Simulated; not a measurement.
# Ba4Fe8S12, r2SCAN: a self-consistent calculation at fixed positions

Program: an electronic-structure code (development build), plane waves with its own PAW datasets. The cell is strained, with displaced atoms. It was generated, and needn't be a real material.

## Input

Lengths are in Å, energies in eV and positions fractional. Keys for the starting density, mixing and convergence are left out.

```yaml
crystal:
  lattice:
    - [4.357228, 5.547141, 0.067978]
    - [4.38581, -5.569518, 0.007624]
    - [-0.090996, -0.056874, -10.843066]
  atoms:
    - { symbol: Ba, position: [0.692353, 0.329399, 0.372215] }
    - { symbol: Ba, position: [0.705215, 0.334598, 0.877812] }
    - { symbol: Ba, position: [0.310351, 0.687195, 0.118457] }
    - { symbol: Ba, position: [0.301964, 0.687113, 0.623121] }
    - { symbol: Fe, position: [0.850509, 0.848497, 0.005532] }
    - { symbol: Fe, position: [0.848809, 0.833594, 0.493842] }
    - { symbol: Fe, position: [0.142557, 0.165858, 0.255467] }
    - { symbol: Fe, position: [0.167047, 0.159105, 0.763833] }
    - { symbol: Fe, position: [0.153779, 0.14775, 0.006057] }
    - { symbol: Fe, position: [0.171516, 0.164474, 0.491115] }
    - { symbol: Fe, position: [0.835282, 0.836348, 0.241649] }
    - { symbol: Fe, position: [0.849147, 0.854191, 0.759359] }
    - { symbol: S, position: [0.592303, 0.82533, 0.371068] }
    - { symbol: S, position: [0.583966, 0.825755, 0.886225] }
    - { symbol: S, position: [0.419947, 0.17749, 0.119121] }
    - { symbol: S, position: [0.411857, 0.175586, 0.62786] }
    - { symbol: S, position: [0.827253, 0.561639, 0.12711] }
    - { symbol: S, position: [0.813475, 0.591304, 0.624253] }
    - { symbol: S, position: [0.178845, 0.404574, 0.372924] }
    - { symbol: S, position: [0.168377, 0.405516, 0.878632] }
    - { symbol: S, position: [0.118156, 0.878266, 0.378812] }
    - { symbol: S, position: [0.113903, 0.892665, 0.869581] }
    - { symbol: S, position: [0.906099, 0.132308, 0.117686] }
    - { symbol: S, position: [0.871731, 0.090817, 0.63246] }
kpoints:
  mp_grid: { grid: [3, 3, 2], shift: [0.5, 0.0, 0.0] }
magnetization:
  spin_polarized: false
scf:
  occupations: { method: fermi_dirac }
  lower_state_search: "off"
hamiltonian:
  pseudopotentials: { kind: paw }
  xc: r2scan
basis:
  ecutwfc: 500
```

## Result

- Free energy: -70633.6985 eV per cell, -2943.0708 eV per atom (its zero depends on the PAW datasets)
- Energy extrapolated to zero smearing: -70633.3972 eV per cell
- Valence electrons: 240
- k-points at the start of the run: 10
- Spin: not polarised

Electrons near each atom are the smooth valence density's integral over a sphere (radii in Å: Ba 1.40, Fe 1.40, S 1.32). The spheres may overlap, only waves up to 11 Å⁻¹ are summed, and the values aren't ionic charges.

| Atom | Electrons |
|---|---|
| Ba 1 | 7.29 |
| Ba 2 | 7.30 |
| Ba 3 | 7.30 |
| Ba 4 | 7.28 |
| Fe 5 | 15.91 |
| Fe 6 | 16.03 |
| Fe 7 | 16.09 |
| Fe 8 | 16.08 |
| Fe 9 | 16.23 |
| Fe 10 | 15.97 |
| Fe 11 | 15.80 |
| Fe 12 | 16.12 |
| S 13 | 5.42 |
| S 14 | 5.38 |
| S 15 | 5.35 |
| S 16 | 5.39 |
| S 17 | 5.36 |
| S 18 | 5.41 |
| S 19 | 5.60 |
| S 20 | 5.47 |
| S 21 | 5.43 |
| S 22 | 5.64 |
| S 23 | 5.61 |
| S 24 | 5.43 |

Long-wave Fourier components of the smooth valence density, as its integral over the cell times exp(-iG·r), in electrons:

| h k l | d, Å | Re | Im |
|---|---|---|---|
| 0 0 1 | 10.841 | 3.80 | -2.48 |
| 0 1 0 | 6.889 | 58.3 | -0.63 |
| 1 0 0 | 6.854 | 62.4 | -0.54 |
| 1 0 -1 | 5.846 | 1.76 | 2.91 |
| 0 1 -1 | 5.833 | 3.58 | -2.89 |
| 0 1 1 | 5.797 | 2.45 | 1.07 |
| 1 0 1 | 5.742 | 4.62 | -0.20 |
| 1 -1 0 | 5.558 | 101 | -1.77 |
| 0 0 2 | 5.421 | 1.47 | 4.22 |
| 1 -1 -1 | 4.968 | -1.34 | 3.75 |
| 1 -1 1 | 4.925 | 3.47 | 0.86 |
| 1 1 0 | 4.371 | -32.0 | -1.66 |
| 1 0 -2 | 4.294 | 0.46 | -4.75 |
| 0 1 -2 | 4.274 | -5.94 | 0.14 |

This state isn't known to be the ground state.
